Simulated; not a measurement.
# MnBr2, PBE: a self-consistent calculation at fixed positions

Program: an electronic-structure code (development build), plane waves with its own PAW datasets. The cell matches entry 9009109 of the Crystallography Open Database, at 0.973 times its volume per atom.

## Input

Lengths are in Å, energies in eV and positions fractional. Keys for the starting density, mixing and convergence are left out.

```yaml
crystal:
  lattice:
    - [3.78588, 0.0, 0.0]
    - [-1.89294, 3.278671, 0.0]
    - [0.0, 0.0, 6.134711]
  atoms:
    - { symbol: Mn, position: [0.0, 0.0, 0.0] }
    - { symbol: Br, position: [0.33333, 0.66667, 0.25] }
    - { symbol: Br, position: [0.66667, 0.33333, 0.75] }
kpoints:
  mp_grid: { grid: [6, 6, 3], shift: [0.0, 0.0, 0.5] }
magnetization:
  spin_polarized: false
scf:
  occupations: { method: fermi_dirac }
  lower_state_search: "off"
hamiltonian:
  pseudopotentials: { kind: paw }
  xc: pbe
basis:
  ecutwfc: 420
```

## Result

- Free energy: -9465.1336 eV per cell, -3155.0445 eV per atom (its zero depends on the PAW datasets)
- Energy extrapolated to zero smearing: -9465.0232 eV per cell
- Valence electrons: 29
- k-points at the start of the run: 17
- Spin: not polarised

Electrons near each atom are the smooth valence density's integral over a sphere (radii in Å: Mn 1.40, Br 1.40). The spheres may overlap, only waves up to 11 Å⁻¹ are summed, and the values aren't ionic charges.

| Atom | Electrons |
|---|---|
| Mn 1 | 14.06 |
| Br 2 | 6.04 |
| Br 3 | 6.04 |

Long-wave Fourier components of the smooth valence density, as its integral over the cell times exp(-iG·r), in electrons:

| h k l | d, Å | Re | Im |
|---|---|---|---|
| 0 0 1 | 6.135 | 13.5 | 0.00 |
| 0 1 0 | 3.279 | 7.61 | 0.00 |
| 1 0 0 | 3.279 | 7.61 | 0.00 |
| 1 -1 0 | 3.279 | 7.61 | 0.00 |
| 0 0 2 | 3.067 | 4.63 | 0.00 |
| 0 1 1 | 2.892 | 14.6 | 0.00 |
| 0 1 -1 | 2.892 | 5.56 | 0.00 |
| 1 0 1 | 2.892 | 5.56 | 0.00 |
| 1 0 -1 | 2.892 | 14.6 | 0.00 |
| 1 -1 1 | 2.892 | 14.6 | 0.00 |
| 1 -1 -1 | 2.892 | 5.56 | 0.00 |
| 0 1 2 | 2.240 | 9.64 | 0.00 |
| 0 1 -2 | 2.240 | 9.66 | 0.00 |
| 1 0 2 | 2.240 | 9.66 | 0.00 |

This state isn't known to be the ground state.
